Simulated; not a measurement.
# B2O6Li2Cd2, PBE: a self-consistent calculation at fixed positions

Program: an electronic-structure code (development build), plane waves with its own PAW datasets. The cell is strained, with displaced atoms. It was generated, and needn't be a real material.

## Input

Lengths are in Å, energies in eV and positions fractional. Keys for the starting density, mixing and convergence are left out.

```yaml
crystal:
  lattice:
    - [1.997542, 4.039757, 2.632488]
    - [6.1166, 0.017203, -0.003335]
    - [-0.029793, 0.126612, -5.262465]
  atoms:
    - { symbol: B, position: [0.203508, 0.747106, 0.937142] }
    - { symbol: B, position: [0.831512, 0.262156, 0.072801] }
    - { symbol: O, position: [0.355098, 0.841427, 0.835137] }
    - { symbol: O, position: [0.620159, 0.193971, 0.159308] }
    - { symbol: O, position: [0.286706, 0.697181, 0.232239] }
    - { symbol: O, position: [0.768618, 0.287468, 0.787718] }
    - { symbol: Li, position: [0.416284, 0.336634, 0.36336] }
    - { symbol: Li, position: [0.578223, 0.646885, 0.63849] }
    - { symbol: Cd, position: [0.148204, 0.254053, 0.739371] }
    - { symbol: Cd, position: [0.865249, 0.780192, 0.268983] }
    - { symbol: O, position: [0.019961, 0.343904, 0.270569] }
    - { symbol: O, position: [0.987607, 0.683433, 0.719174] }
kpoints:
  mp_grid: { grid: [5, 4, 4], shift: [0.0, 0.0, 0.5] }
magnetization:
  spin_polarized: false
scf:
  occupations: { method: fermi_dirac }
  lower_state_search: "off"
hamiltonian:
  pseudopotentials: { kind: paw }
  xc: pbe
basis:
  ecutwfc: 420
```

## Result

- Free energy: -20642.3520 eV per cell, -1720.1960 eV per atom (its zero depends on the PAW datasets)
- Energy extrapolated to zero smearing: -20642.3520 eV per cell
- Valence electrons: 88
- k-points at the start of the run: 40
- Spin: not polarised

Electrons near each atom are the smooth valence density's integral over a sphere (radii in Å: B 1.15, O 0.95, Li 1.40, Cd 1.40). The spheres may overlap, only waves up to 11 Å⁻¹ are summed, and the values aren't ionic charges.

| Atom | Electrons |
|---|---|
| B 1 | 5.24 |
| B 2 | 5.17 |
| O 3 | 5.81 |
| O 4 | 5.73 |
| O 5 | 5.87 |
| O 6 | 5.91 |
| Li 7 | 3.89 |
| Li 8 | 3.66 |
| Cd 9 | 18.85 |
| Cd 10 | 18.75 |
| O 11 | 5.95 |
| O 12 | 5.90 |

Long-wave Fourier components of the smooth valence density, as its integral over the cell times exp(-iG·r), in electrons:

| h k l | d, Å | Re | Im |
|---|---|---|---|
| 0 1 0 | 5.499 | -3.67 | -0.67 |
| 0 0 1 | 4.476 | 3.20 | -0.08 |
| 1 0 -1 | 4.381 | -23.6 | -1.26 |
| 1 1 0 | 4.312 | -11.3 | 2.30 |
| 1 0 0 | 4.096 | 20.2 | -1.75 |
| 0 1 1 | 3.935 | 23.4 | -3.21 |
| 1 1 -1 | 3.931 | -17.0 | 0.82 |
| 0 1 -1 | 3.140 | -14.2 | -0.82 |
| 1 -1 -1 | 3.077 | -4.95 | 1.43 |
| 1 2 0 | 2.960 | -16.9 | 5.45 |
| 1 -1 0 | 2.757 | 2.85 | 1.47 |
| 0 2 0 | 2.750 | -44.5 | 6.60 |
| 1 1 1 | 2.647 | 27.2 | -3.58 |
| 1 2 -1 | 2.640 | 6.44 | -3.10 |

This state isn't known to be the ground state.
